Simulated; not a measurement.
# Y2Ir4, a composed functional: a self-consistent calculation at fixed positions

Program: an electronic-structure code (development build), plane waves with its own PAW datasets. The cell matches entry 1523499 of the Crystallography Open Database, at 1.004 times its volume per atom.

## Input

Lengths are in Å, energies in eV and positions fractional. Keys for the starting density, mixing and convergence are left out.

```yaml
crystal:
  lattice:
    - [0.0, 3.7672322, 3.7672322]
    - [3.7672322, 0.0, 3.7672322]
    - [3.7672322, 3.7672322, 0.0]
  atoms:
    - { symbol: "Y", position: [0.0, 0.0, 0.0] }
    - { symbol: "Y", position: [0.25, 0.25, 0.25] }
    - { symbol: Ir, position: [0.625, 0.625, 0.625] }
    - { symbol: Ir, position: [0.125, 0.625, 0.625] }
    - { symbol: Ir, position: [0.625, 0.625, 0.125] }
    - { symbol: Ir, position: [0.625, 0.125, 0.625] }
kpoints:
  mp_grid: { grid: [4, 4, 4], shift: [0.0, 0.0, 0.0] }
magnetization:
  spin_polarized: false
scf:
  occupations: { method: cold, width: 0.0993 }
  lower_state_search: "off"
hamiltonian:
  pseudopotentials: { kind: paw }
  xc: { exchange: b88, correlation: pbe }
basis:
  ecutwfc: 420
```

## Result

- Free energy: -55628.9786 eV per cell, -9271.4964 eV per atom (its zero depends on the PAW datasets)
- Energy extrapolated to zero smearing: -55628.9763 eV per cell
- Valence electrons: 90
- k-points at the start of the run: 8
- Spin: not polarised

Electrons near each atom are the smooth valence density's integral over a sphere (radii in Å: Y 1.40, Ir 1.40). The spheres may overlap, only waves up to 11 Å⁻¹ are summed, and the values aren't ionic charges.

| Atom | Electrons |
|---|---|
| Y 1 | 8.98 |
| Y 2 | 8.98 |
| Ir 3 | 16.16 |
| Ir 4 | 16.16 |
| Ir 5 | 16.16 |
| Ir 6 | 16.16 |

Long-wave Fourier components of the smooth valence density, as its integral over the cell times exp(-iG·r), in electrons:

| h k l | d, Å | Re | Im |
|---|---|---|---|
| 1 1 1 | 4.350 | -11.0 | -11.0 |
| 0 0 1 | 4.350 | -11.0 | 11.0 |
| 0 1 0 | 4.350 | -11.0 | 11.0 |
| 1 0 0 | 4.350 | -11.0 | 11.0 |
| 1 1 2 | 2.664 | 8.88 | 0.00 |
| 1 2 1 | 2.664 | 8.88 | 0.00 |
| 1 -1 0 | 2.664 | 8.88 | 0.00 |
| 2 1 1 | 2.664 | 8.88 | 0.00 |
| 0 1 -1 | 2.664 | 8.88 | 0.00 |
| 1 0 -1 | 2.664 | 8.88 | 0.00 |
| 0 2 1 | 2.272 | 13.6 | 13.6 |
| 1 2 2 | 2.272 | 13.6 | -13.6 |
| 2 0 1 | 2.272 | 13.6 | 13.6 |
| 2 1 2 | 2.272 | 13.6 | -13.6 |

This state isn't known to be the ground state.
